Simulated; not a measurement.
# Au2Y2As4Se4, PBE: a self-consistent calculation at fixed positions

Program: an electronic-structure code (development build), plane waves with its own PAW datasets. The cell is a stack of two films. It was generated, and needn't be a real material.

## Input

Lengths are in Å, energies in eV and positions fractional. Keys for the starting density, mixing and convergence are left out.

```yaml
crystal:
  lattice:
    - [3.217447, -0.066948, -0.030452]
    - [-0.108304, 5.240344, 0.073852]
    - [-0.143392, 0.214963, 15.20499]
  atoms:
    - { symbol: Au, position: [0.788081, 0.167348, 0.094764] }
    - { symbol: Au, position: [0.907795, 0.659247, 0.273332] }
    - { symbol: "Y", position: [0.274714, 0.65277, 0.098557] }
    - { symbol: "Y", position: [0.354138, 0.17928, 0.262509] }
    - { symbol: As, position: [0.629313, 0.456659, 0.608246] }
    - { symbol: As, position: [0.470571, 0.511522, 0.904899] }
    - { symbol: As, position: [0.261898, 0.012168, 0.426143] }
    - { symbol: As, position: [0.347591, 0.057613, 0.743671] }
    - { symbol: Se, position: [0.34383, 0.53635, 0.456305] }
    - { symbol: Se, position: [0.402523, 0.566844, 0.760189] }
    - { symbol: Se, position: [0.368011, 0.036455, 0.609256] }
    - { symbol: Se, position: [0.36009, 0.026316, 0.942444] }
kpoints:
  mp_grid: { grid: [6, 4, 2], shift: [0.5, 0.0, 0.5] }
magnetization:
  spin_polarized: false
scf:
  occupations: { method: fermi_dirac }
  lower_state_search: "off"
hamiltonian:
  pseudopotentials: { kind: paw }
  xc: pbe
basis:
  ecutwfc: 420
```

## Result

- Free energy: -75295.5404 eV per cell, -6274.6284 eV per atom (its zero depends on the PAW datasets)
- Energy extrapolated to zero smearing: -75295.4342 eV per cell
- Valence electrons: 184
- k-points at the start of the run: 24
- Spin: not polarised

Electrons near each atom are the smooth valence density's integral over a sphere (radii in Å: Au 1.40, Y 1.40, As 1.40, Se 1.40). The spheres may overlap, only waves up to 11 Å⁻¹ are summed, and the values aren't ionic charges.

| Atom | Electrons |
|---|---|
| Au 1 | 17.91 |
| Au 2 | 17.86 |
| Y 3 | 8.92 |
| Y 4 | 9.02 |
| As 5 | 14.05 |
| As 6 | 14.06 |
| As 7 | 13.95 |
| As 8 | 14.37 |
| Se 9 | 14.96 |
| Se 10 | 15.25 |
| Se 11 | 15.48 |
| Se 12 | 14.92 |

Long-wave Fourier components of the smooth valence density, as its integral over the cell times exp(-iG·r), in electrons:

| h k l | d, Å | Re | Im |
|---|---|---|---|
| 0 0 1 | 15.199 | -4.11 | 7.01 |
| 0 0 2 | 7.599 | -2.04 | -4.31 |
| 0 1 0 | 5.235 | -1.14 | -5.88 |
| 0 0 3 | 5.066 | 5.94 | -1.74 |
| 0 1 1 | 4.993 | 11.0 | -6.22 |
| 0 1 -1 | 4.908 | -0.46 | -4.31 |
| 0 1 2 | 4.368 | -8.09 | -17.7 |
| 0 1 -2 | 4.257 | 24.3 | -2.06 |
| 0 0 4 | 3.800 | -0.41 | 8.11 |
| 0 1 3 | 3.692 | 12.3 | -10.8 |
| 0 1 -3 | 3.591 | 18.3 | 6.10 |
| 1 0 0 | 3.215 | -45.4 | -37.3 |
| 1 0 -1 | 3.157 | -15.0 | 52.2 |
| 1 0 1 | 3.134 | 21.1 | -24.4 |

This state isn't known to be the ground state.
